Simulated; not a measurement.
# Sr2ZnN2, PBE: a self-consistent calculation at fixed positions

Program: an electronic-structure code (development build), plane waves with its own PAW datasets. The cell is a slab in vacuum. It was generated, and needn't be a real material.

## Input

Lengths are in Å, energies in eV and positions fractional. Keys for the starting density, mixing and convergence are left out.

```yaml
crystal:
  lattice:
    - [3.822269, 0.0, 0.0]
    - [0.084229, 3.827615, 0.0]
    - [0.0, 0.0, 21.76590943]
  atoms:
    - { symbol: Sr, position: [0.413112, 0.420616, 0.39326435] }
    - { symbol: Sr, position: [0.887288, 0.927462, 0.51385244] }
    - { symbol: Zn, position: [0.430035, 0.396575, 0.60948106] }
    - { symbol: "N", position: [0.467894, 0.386871, 0.51208013] }
    - { symbol: "N", position: [0.911951, 0.934121, 0.39051895] }
kpoints:
  mp_grid: { grid: [5, 5, 1], shift: [0.0, 0.5, 0.0] }
magnetization:
  spin_polarized: false
scf:
  occupations: { method: fermi_dirac, width: 0.0237 }
  lower_state_search: "off"
hamiltonian:
  pseudopotentials: { kind: paw }
  xc: pbe
efield:
  axis: 3
  dipole_correction: true
basis:
  ecutwfc: 420
```

## Result

- Free energy: -11174.5488 eV per cell, -2234.9098 eV per atom (its zero depends on the PAW datasets)
- Energy extrapolated to zero smearing: -11174.5410 eV per cell
- Valence electrons: 42
- k-points at the start of the run: 13
- Spin: not polarised

Electrons near each atom are the smooth valence density's integral over a sphere (radii in Å: Sr 1.40, Zn 1.40, N 1.02). The spheres may overlap, only waves up to 11 Å⁻¹ are summed, and the values aren't ionic charges.

| Atom | Electrons |
|---|---|
| Sr 1 | 8.08 |
| Sr 2 | 8.15 |
| Zn 3 | 10.97 |
| N 4 | 4.64 |
| N 5 | 4.49 |

Long-wave Fourier components of the smooth valence density, as its integral over the cell times exp(-iG·r), in electrons:

| h k l | d, Å | Re | Im |
|---|---|---|---|
| 0 0 1 | 21.766 | -35.5 | -0.48 |
| 0 0 2 | 10.883 | 19.3 | 0.19 |
| 0 0 3 | 7.255 | -1.78 | 1.07 |
| 0 0 4 | 5.441 | -9.17 | -2.81 |
| 0 0 5 | 4.353 | 9.91 | 4.22 |
| 0 1 0 | 3.828 | -6.62 | -6.90 |
| 1 0 0 | 3.821 | -9.52 | -1.83 |
| 0 1 1 | 3.770 | 7.61 | 1.61 |
| 0 1 -1 | 3.770 | 1.79 | 9.13 |
| 1 0 1 | 3.764 | 9.07 | -3.64 |
| 1 0 -1 | 3.764 | 5.53 | 5.24 |
| 0 0 6 | 3.628 | -2.28 | -4.80 |
| 0 1 2 | 3.611 | -4.27 | 4.03 |
| 0 1 -2 | 3.611 | 4.50 | -7.10 |

This state isn't known to be the ground state.
